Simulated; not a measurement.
# Li6Gd2Au4, r2SCAN +U: a self-consistent calculation at fixed positions

Program: an electronic-structure code (development build), plane waves with its own PAW datasets. The cell is a known structure type with other elements put in, at an estimated volume. It was generated, and needn't be a real material.

## Input

Lengths are in Å, energies in eV and positions fractional. Keys for the starting density, mixing and convergence are left out.

```yaml
crystal:
  lattice:
    - [2.11600465, 3.66502958, 0.0]
    - [6.34801395, -3.66502958, 0.0]
    - [0.0, 0.0, 6.7143335]
  atoms:
    - { symbol: Li, position: [0.0, 0.3333, 0.643] }
    - { symbol: Li, position: [0.5, 0.8333, 0.643] }
    - { symbol: Li, position: [0.0, 0.6667, 0.357] }
    - { symbol: Li, position: [0.5, 0.1667, 0.357] }
    - { symbol: Li, position: [0.0, 0.0, 0.5] }
    - { symbol: Li, position: [0.5, 0.5, 0.5] }
    - { symbol: Gd, position: [0.0, 0.0, 0.0], spin: 7.0 }
    - { symbol: Gd, position: [0.5, 0.5, 0.0], spin: -7.0 }
    - { symbol: Au, position: [0.0, 0.3333, 0.24612] }
    - { symbol: Au, position: [0.5, 0.8333, 0.24612] }
    - { symbol: Au, position: [0.0, 0.6667, 0.75388] }
    - { symbol: Au, position: [0.5, 0.1667, 0.75388] }
kpoints:
  mp_grid: { grid: [4, 3, 3], shift: [0.0, 0.5, 0.0] }
magnetization:
  spin_polarized: true
scf:
  occupations: { method: cold, width: 0.0858 }
hamiltonian:
  pseudopotentials: { kind: paw }
  xc: r2scan
  hubbard:
    projectors: all-electron-ortho-atomic
    sites: [{ species: Gd, l: f, u_eff: 4.31 }]
basis:
  ecutwfc: 500
```

## Result

- Free energy: -72583.0477 eV per cell, -6048.5873 eV per atom (its zero depends on the PAW datasets)
- Energy extrapolated to zero smearing: -72583.0481 eV per cell
- Valence electrons: 130
- k-points at the start of the run: 15
- Spin: collinear
- Total spin moment of the cell: about 0.0 μB

Electrons near each atom are the smooth valence density's integral over a sphere (radii in Å: Li 1.40, Gd 1.40, Au 1.40). The spheres may overlap, only waves up to 11 Å⁻¹ are summed, and the values aren't ionic charges. The spin moments are the program's own, from other spheres that don't overlap.

| Atom | Electrons | Spin moment, μB |
|---|---|---|
| Li 1 | 3.06 | 0.02 |
| Li 2 | 3.06 | -0.02 |
| Li 3 | 3.06 | 0.02 |
| Li 4 | 3.06 | -0.02 |
| Li 5 | 2.76 | 0.00 |
| Li 6 | 2.76 | 0.00 |
| Gd 7 | 15.67 | 7.16 |
| Gd 8 | 15.67 | -7.16 |
| Au 9 | 17.99 | 0.01 |
| Au 10 | 17.99 | -0.01 |
| Au 11 | 17.99 | 0.01 |
| Au 12 | 17.99 | -0.01 |

Long-wave Fourier components of the smooth valence density, as its integral over the cell times exp(-iG·r), in electrons:

| h k l | d, Å | Re | Im |
|---|---|---|---|
| 0 0 1 | 6.714 | 21.3 | 0.00 |
| 1 1 0 | 3.665 | -3.32 | 0.00 |
| 1 -1 0 | 3.665 | -3.32 | 0.00 |
| 0 2 0 | 3.665 | -3.34 | 0.00 |
| 0 0 2 | 3.357 | -26.6 | 0.00 |
| 1 1 1 | 3.217 | -17.9 | 0.00 |
| 1 1 -1 | 3.217 | 57.6 | 0.00 |
| 1 -1 1 | 3.217 | 57.6 | 0.00 |
| 1 -1 -1 | 3.217 | -17.9 | 0.00 |
| 0 2 1 | 3.217 | 57.6 | 0.00 |
| 0 2 -1 | 3.217 | -17.9 | 0.00 |
| 1 1 2 | 2.476 | 33.0 | 0.00 |
| 1 1 -2 | 2.476 | 47.5 | 0.00 |
| 1 -1 2 | 2.476 | 47.5 | 0.00 |

This state isn't known to be the ground state.
